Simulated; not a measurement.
# S4Ge, PBE: a self-consistent calculation at fixed positions

Program: an electronic-structure code (development build), plane waves with its own PAW datasets. The system is an isolated atom, molecule or cluster in a periodic box.

## Input

Lengths are in Å, energies in eV and positions fractional. Keys for the starting density, mixing and convergence are left out.

```yaml
crystal:
  lattice:
    - [12.844224, 0.0, 0.0]
    - [0.0, 13.258757, 0.0]
    - [0.0, 0.0, 13.249206]
  atoms:
    - { symbol: S, position: [0.616575961, 0.371436341, 0.435564151] }
    - { symbol: S, position: [0.413725667, 0.419969962, 0.628295908] }
    - { symbol: Ge, position: [0.493794775, 0.488542337, 0.50422117] }
    - { symbol: S, position: [0.583533065, 0.628563659, 0.56884059] }
    - { symbol: S, position: [0.383424039, 0.540865332, 0.371704092] }
kpoints:
  mp_grid: { grid: [1, 1, 1], shift: [0.0, 0.0, 0.0] }
magnetization:
  spin_polarized: false
scf:
  occupations: { method: gaussian, width: 0.0172 }
  lower_state_search: "off"
hamiltonian:
  pseudopotentials: { kind: paw }
  xc: pbe
basis:
  ecutwfc: 420
```

## Result

- Free energy: -7897.6613 eV per cell, -1579.5323 eV per atom (its zero depends on the PAW datasets)
- Energy extrapolated to zero smearing: -7897.6481 eV per cell
- Valence electrons: 38
- k-points at the start of the run: 1
- Spin: not polarised

Electrons near each atom are the smooth valence density's integral over a sphere (radii in Å: S 1.32, Ge 1.40). The spheres may overlap, only waves up to 11 Å⁻¹ are summed, and the values aren't ionic charges.

| Atom | Electrons |
|---|---|
| S 1 | 4.91 |
| S 2 | 5.09 |
| Ge 3 | 13.11 |
| S 4 | 4.93 |
| S 5 | 4.93 |

Long-wave Fourier components of the smooth valence density, as its integral over the cell times exp(-iG·r), in electrons:

| h k l | d, Å | Re | Im |
|---|---|---|---|
| 0 1 0 | 13.259 | -32.1 | -2.28 |
| 0 0 1 | 13.249 | -32.0 | 0.50 |
| 1 0 0 | 12.844 | -31.9 | -0.61 |
| 0 1 1 | 9.372 | 26.8 | 1.77 |
| 0 1 -1 | 9.372 | 27.4 | 1.95 |
| 1 1 0 | 9.225 | 27.5 | 3.79 |
| 1 -1 0 | 9.225 | 27.1 | 0.40 |
| 1 0 1 | 9.222 | 27.0 | -2.01 |
| 1 0 -1 | 9.222 | 27.6 | 0.34 |
| 1 1 1 | 7.571 | -23.0 | -4.60 |
| 1 1 -1 | 7.571 | -24.5 | 0.66 |
| 1 -1 1 | 7.571 | -22.8 | 4.79 |
| 1 -1 -1 | 7.571 | -23.5 | -3.32 |
| 0 2 0 | 6.629 | 19.1 | 3.58 |

This state isn't known to be the ground state.
